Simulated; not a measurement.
# Mo2Sb2Li2, LDA with spin-orbit coupling: a self-consistent calculation at fixed positions

Program: an electronic-structure code (development build), plane waves with its own PAW datasets. The cell is a known structure type with other elements put in, at an estimated volume. It was generated, and needn't be a real material.

## Input

Lengths are in Å, energies in eV and positions fractional. Keys for the starting density, mixing and convergence are left out.

```yaml
crystal:
  lattice:
    - [4.491109, 0.0, 0.0]
    - [0.0, 4.491109, 0.0]
    - [0.0, 0.0, 6.509633]
  atoms:
    - { symbol: Mo, position: [0.0, 0.0, 0.0], spin: 2, spin_axis: [0.0, 0.0, 1.0] }
    - { symbol: Mo, position: [0.5, 0.5, 0.0], spin: 2, spin_axis: [0.0, 0.0, 1.0] }
    - { symbol: Sb, position: [0.0, 0.5, 0.758] }
    - { symbol: Sb, position: [0.5, 0.0, 0.242] }
    - { symbol: Li, position: [0.0, 0.0, 0.5] }
    - { symbol: Li, position: [0.5, 0.5, 0.5] }
kpoints:
  mp_grid: { grid: [4, 4, 3], shift: [0.0, 0.0, 0.5] }
magnetization:
  noncollinear: true
  spin_orbit: true
scf:
  occupations: { method: fermi_dirac, width: 0.0682 }
hamiltonian:
  pseudopotentials: { kind: paw_fr }
  xc: lda
basis:
  ecutwfc: 420
```

## Result

- Free energy: -22766.4427 eV per cell, -3794.4071 eV per atom (its zero depends on the PAW datasets)
- Energy extrapolated to zero smearing: -22766.4098 eV per cell
- Valence electrons: 64
- k-points at the start of the run: 12
- Spin: spinor wavefunctions, with every site's spin moment under 0.01 μB

Electrons near each atom are the smooth valence density's integral over a sphere (radii in Å: Mo 1.40, Sb 1.40, Li 1.40). The spheres may overlap, only waves up to 11 Å⁻¹ are summed, and the values aren't ionic charges.

| Atom | Electrons |
|---|---|
| Mo 1 | 12.50 |
| Mo 2 | 12.50 |
| Sb 3 | 13.40 |
| Sb 4 | 13.40 |
| Li 5 | 2.66 |
| Li 6 | 2.66 |

Long-wave Fourier components of the smooth valence density, as its integral over the cell times exp(-iG·r), in electrons:

| h k l | d, Å | Re | Im |
|---|---|---|---|
| 0 0 1 | 6.510 | 20.5 | 0.00 |
| 0 1 1 | 3.697 | 0.00 | -20.7 |
| 0 1 -1 | 3.697 | 0.00 | 20.7 |
| 1 0 1 | 3.697 | 0.00 | 20.7 |
| 1 0 -1 | 3.697 | 0.00 | -20.7 |
| 0 0 2 | 3.255 | 1.43 | 0.00 |
| 1 1 0 | 3.176 | 1.34 | 0.00 |
| 1 -1 0 | 3.176 | 1.34 | 0.00 |
| 1 1 1 | 2.854 | 10.2 | 0.00 |
| 1 1 -1 | 2.854 | 10.2 | 0.00 |
| 1 -1 1 | 2.854 | 10.2 | 0.00 |
| 1 -1 -1 | 2.854 | 10.2 | 0.00 |
| 0 1 2 | 2.635 | 0.00 | -1.59 |
| 0 1 -2 | 2.635 | 0.00 | 1.59 |

This state isn't known to be the ground state.
